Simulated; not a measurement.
# W12Zr, r2SCAN: a self-consistent calculation at fixed positions

Program: an electronic-structure code (development build), plane waves with its own PAW datasets. The system is an isolated atom, molecule or cluster in a periodic box.

## Input

Lengths are in Å, energies in eV and positions fractional. Keys for the starting density, mixing and convergence are left out.

```yaml
crystal:
  lattice:
    - [14.295876, 0.0, 0.0]
    - [0.0, 14.523286, 0.0]
    - [0.0, 0.0, 13.848501]
  atoms:
    - { symbol: W, position: [0.631421597, 0.579099023, 0.345644594] }
    - { symbol: W, position: [0.680195771, 0.516899064, 0.504259009] }
    - { symbol: W, position: [0.630937939, 0.405758543, 0.374021246] }
    - { symbol: W, position: [0.328314501, 0.400337015, 0.373520531] }
    - { symbol: W, position: [0.483196646, 0.314796635, 0.387473464] }
    - { symbol: W, position: [0.375400427, 0.339561405, 0.536679928] }
    - { symbol: W, position: [0.421156582, 0.628484859, 0.636172768] }
    - { symbol: W, position: [0.577491138, 0.543911458, 0.659918426] }
    - { symbol: W, position: [0.42888339, 0.452238801, 0.669864496] }
    - { symbol: Zr, position: [0.47706404, 0.500845956, 0.472870932] }
    - { symbol: W, position: [0.474723728, 0.660620344, 0.330135504] }
    - { symbol: W, position: [0.372108229, 0.685203365, 0.477239927] }
    - { symbol: W, position: [0.319804229, 0.580686223, 0.341865835] }
kpoints:
  mp_grid: { grid: [1, 1, 1], shift: [0.0, 0.0, 0.0] }
magnetization:
  spin_polarized: false
scf:
  occupations: { method: gaussian, width: 0.0136 }
  lower_state_search: "off"
hamiltonian:
  pseudopotentials: { kind: paw }
  xc: r2scan
total_charge: 1
basis:
  ecutwfc: 500
```

## Result

- Free energy: -128911.8477 eV per cell, -9916.2960 eV per atom (its zero depends on the PAW datasets)
- Energy extrapolated to zero smearing: -128911.8439 eV per cell
- Valence electrons: 179
- k-points at the start of the run: 1
- Spin: not polarised

Electrons near each atom are the smooth valence density's integral over a sphere (radii in Å: W 1.40, Zr 1.40). The spheres may overlap, only waves up to 11 Å⁻¹ are summed, and the values aren't ionic charges.

| Atom | Electrons |
|---|---|
| W 1 | 12.50 |
| W 2 | 12.47 |
| W 3 | 12.51 |
| W 4 | 12.42 |
| W 5 | 12.47 |
| W 6 | 12.44 |
| W 7 | 12.47 |
| W 8 | 12.40 |
| W 9 | 12.43 |
| Zr 10 | 10.06 |
| W 11 | 12.48 |
| W 12 | 12.53 |
| W 13 | 12.42 |

Long-wave Fourier components of the smooth valence density, as its integral over the cell times exp(-iG·r), in electrons:

| h k l | d, Å | Re | Im |
|---|---|---|---|
| 0 1 0 | 14.523 | -131 | 8.47 |
| 1 0 0 | 14.296 | -129 | -22.4 |
| 0 0 1 | 13.848 | -125 | -29.2 |
| 1 1 0 | 10.188 | 94.1 | 0.94 |
| 1 -1 0 | 10.188 | 92.0 | 13.8 |
| 0 1 1 | 10.022 | 89.1 | 14.6 |
| 0 1 -1 | 10.022 | 90.8 | -17.8 |
| 1 0 1 | 9.947 | 87.2 | 30.5 |
| 1 0 -1 | 9.947 | 90.2 | 1.27 |
| 1 1 1 | 8.207 | -60.8 | -10.3 |
| 1 1 -1 | 8.207 | -65.3 | 5.11 |
| 1 -1 1 | 8.207 | -62.9 | -5.74 |
| 1 -1 -1 | 8.207 | -61.7 | -2.68 |
| 0 2 0 | 7.262 | 37.5 | -12.1 |

This state isn't known to be the ground state.
